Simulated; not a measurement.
# F2Sr2Se2Cu2, PBE: a self-consistent calculation at fixed positions

Program: an electronic-structure code (development build), plane waves with its own PAW datasets. The cell is disordered. It was generated, and needn't be a real material.

## Input

Lengths are in Å, energies in eV and positions fractional. Keys for the starting density, mixing and convergence are left out.

```yaml
crystal:
  lattice:
    - [5.685926, 0.513503, 0.110608]
    - [-1.309424, 5.553839, 0.13465]
    - [0.130791, -0.563156, 4.79488]
  atoms:
    - { symbol: F, position: [0.379593, 0.19932, 0.49848] }
    - { symbol: F, position: [0.319857, 0.151571, 0.960966] }
    - { symbol: Sr, position: [0.01252, 0.90768, 0.624293] }
    - { symbol: Sr, position: [0.745175, 0.37219, 0.888854] }
    - { symbol: Se, position: [0.570713, 0.569721, 0.412431] }
    - { symbol: Se, position: [0.504691, 0.887381, 0.773605] }
    - { symbol: Cu, position: [0.265189, 0.481493, 0.800666] }
    - { symbol: Cu, position: [0.127839, 0.460792, 0.305774] }
kpoints:
  mp_grid: { grid: [3, 3, 4], shift: [0.5, 0.5, 0.0] }
magnetization:
  spin_polarized: false
scf:
  occupations: { method: fermi_dirac }
  lower_state_search: "off"
hamiltonian:
  pseudopotentials: { kind: paw }
  xc: pbe
basis:
  ecutwfc: 420
```

## Result

- Free energy: -32893.9661 eV per cell, -4111.7458 eV per atom (its zero depends on the PAW datasets)
- Energy extrapolated to zero smearing: -32893.9332 eV per cell
- Valence electrons: 104
- k-points at the start of the run: 19
- Spin: not polarised

Electrons near each atom are the smooth valence density's integral over a sphere (radii in Å: F 0.96, Sr 1.40, Se 1.40, Cu 1.40). The spheres may overlap, only waves up to 11 Å⁻¹ are summed, and the values aren't ionic charges.

| Atom | Electrons |
|---|---|
| F 1 | 6.70 |
| F 2 | 6.72 |
| Sr 3 | 8.10 |
| Sr 4 | 8.15 |
| Se 5 | 15.16 |
| Se 6 | 15.15 |
| Cu 7 | 18.61 |
| Cu 8 | 18.39 |

Long-wave Fourier components of the smooth valence density, as its integral over the cell times exp(-iG·r), in electrons:

| h k l | d, Å | Re | Im |
|---|---|---|---|
| 1 0 0 | 5.652 | -16.7 | -26.9 |
| 0 1 0 | 5.627 | -29.5 | -3.90 |
| 0 0 1 | 4.806 | -9.97 | 17.3 |
| 1 -1 0 | 4.295 | 4.70 | 19.4 |
| 0 1 -1 | 3.833 | 11.6 | -23.5 |
| 1 1 0 | 3.739 | -17.7 | 7.60 |
| 1 0 1 | 3.703 | 5.63 | -16.5 |
| 1 0 -1 | 3.621 | -3.44 | 12.6 |
| 0 1 1 | 3.499 | 0.81 | 9.16 |
| 1 -1 1 | 3.351 | -16.7 | -1.90 |
| 1 -1 -1 | 3.072 | -8.26 | 4.19 |
| 1 1 -1 | 3.019 | 0.08 | -2.77 |
| 1 1 1 | 2.887 | -7.06 | 3.83 |
| 2 0 0 | 2.826 | -0.67 | -12.0 |

This state isn't known to be the ground state.
